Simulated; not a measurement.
# SeSc, PBE: a self-consistent calculation at fixed positions

Program: an electronic-structure code (development build), plane waves with its own PAW datasets. The cell is strained, with displaced atoms. It was generated, and needn't be a real material.

## Input

Lengths are in Å, energies in eV and positions fractional. Keys for the starting density, mixing and convergence are left out.

```yaml
crystal:
  lattice:
    - [-0.004747, 2.818992, 2.786257]
    - [2.788527, 0.001961, 2.779548]
    - [2.767866, 2.791622, 0.022623]
  atoms:
    - { symbol: Se, position: [0.47088, 0.4828, 0.513942] }
    - { symbol: Sc, position: [0.028647, 0.998635, 0.994343] }
kpoints:
  mp_grid: { grid: [6, 6, 6], shift: [0.5, 0.0, 0.5] }
magnetization:
  spin_polarized: false
scf:
  occupations: { method: fermi_dirac }
  lower_state_search: "off"
hamiltonian:
  pseudopotentials: { kind: paw }
  xc: pbe
basis:
  ecutwfc: 420
```

## Result

- Free energy: -7607.9410 eV per cell, -3803.9705 eV per atom (its zero depends on the PAW datasets)
- Energy extrapolated to zero smearing: -7607.9147 eV per cell
- Valence electrons: 27
- k-points at the start of the run: 108
- Spin: not polarised

Electrons near each atom are the smooth valence density's integral over a sphere (radii in Å: Se 1.40, Sc 1.40). The spheres may overlap, only waves up to 11 Å⁻¹ are summed, and the values aren't ionic charges.

| Atom | Electrons |
|---|---|
| Se 1 | 15.18 |
| Sc 2 | 9.55 |

Long-wave Fourier components of the smooth valence density, as the integral over the cell of the density times exp(-iG·r), in electrons:

| h k l | d, Å | Re | Im |
|---|---|---|---|
| 1 0 0 | 3.231 | -4.64 | -3.33 |
| 1 1 1 | 3.224 | -4.55 | -3.26 |
| 0 1 0 | 3.221 | -4.66 | -1.19 |
| 0 0 1 | 3.189 | -4.67 | 1.24 |
| 1 0 1 | 2.804 | 16.2 | 0.12 |
| 0 1 1 | 2.780 | 16.2 | 0.47 |
| 1 1 0 | 2.771 | 15.7 | 1.93 |
| 1 -1 0 | 1.984 | 11.7 | -0.18 |
| 2 1 1 | 1.982 | 11.0 | 1.65 |
| 1 2 1 | 1.969 | 11.3 | 1.84 |
| 1 1 2 | 1.965 | 11.6 | 0.48 |
| 0 1 -1 | 1.961 | 11.4 | 1.38 |
| 1 0 -1 | 1.957 | 11.2 | 1.19 |
| 2 0 1 | 1.696 | -3.22 | -2.79 |

This state isn't known to be the ground state.
